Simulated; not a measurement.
# Mg2O2, a composed functional: a self-consistent calculation at fixed positions

Program: an electronic-structure code (development build), plane waves with its own PAW datasets. The cell is a known structure type with other elements put in, then strained and with its atoms displaced. It was generated, and needn't be a real material.

## Input

Lengths are in Å, energies in eV and positions fractional. Keys for the starting density, mixing and convergence are left out.

```yaml
crystal:
  lattice:
    - [1.645087, 2.868595, -0.053242]
    - [-1.70277, 2.901898, -0.044262]
    - [-0.014501, -0.09091, 5.241549]
  atoms:
    - { symbol: Mg, position: [0.326059, 0.345302, 0.003292] }
    - { symbol: Mg, position: [0.677413, 0.650501, 0.500899] }
    - { symbol: O, position: [0.325377, 0.337129, 0.373656] }
    - { symbol: O, position: [0.671532, 0.672643, 0.877216] }
kpoints:
  mp_grid: { grid: [6, 6, 4], shift: [0.0, 0.0, 0.0] }
magnetization:
  spin_polarized: false
scf:
  occupations: { method: tetrahedron }
  lower_state_search: "off"
hamiltonian:
  pseudopotentials: { kind: paw }
  xc: { exchange: r2scan, correlation: pbe }
basis:
  ecutwfc: 500
```

## Result

- Free energy: -4996.1415 eV per cell, -1249.0354 eV per atom (its zero depends on the PAW datasets)
- Valence electrons: 32
- k-points at the start of the run: 76
- Spin: not polarised

Electrons near each atom are the smooth valence density's integral over a sphere (radii in Å: Mg 1.40, O 0.95). The spheres may overlap, only waves up to 11 Å⁻¹ are summed, and the values aren't ionic charges.

| Atom | Electrons |
|---|---|
| Mg 1 | 9.65 |
| Mg 2 | 9.60 |
| O 3 | 5.79 |
| O 4 | 5.79 |

Long-wave Fourier components of the smooth valence density, as its integral over the cell times exp(-iG·r), in electrons:

| h k l | d, Å | Re | Im |
|---|---|---|---|
| 0 0 1 | 5.239 | 0.09 | -0.22 |
| 0 1 0 | 2.921 | -12.6 | 0.04 |
| 1 1 0 | 2.884 | -11.5 | 0.10 |
| 1 0 0 | 2.870 | -10.5 | 0.03 |
| 0 0 2 | 2.620 | 13.4 | 8.08 |
| 0 1 -1 | 2.564 | 5.47 | -6.02 |
| 1 1 -1 | 2.564 | -5.22 | 6.79 |
| 1 0 -1 | 2.541 | 5.06 | -6.69 |
| 0 1 1 | 2.538 | -4.88 | -5.54 |
| 1 0 1 | 2.494 | -5.37 | -6.63 |
| 1 1 1 | 2.490 | 4.74 | 6.74 |
| 1 1 -2 | 1.973 | -5.56 | 2.90 |
| 0 1 -2 | 1.962 | -6.40 | 2.75 |
| 1 0 -2 | 1.957 | -5.06 | 2.72 |

This state isn't known to be the ground state.
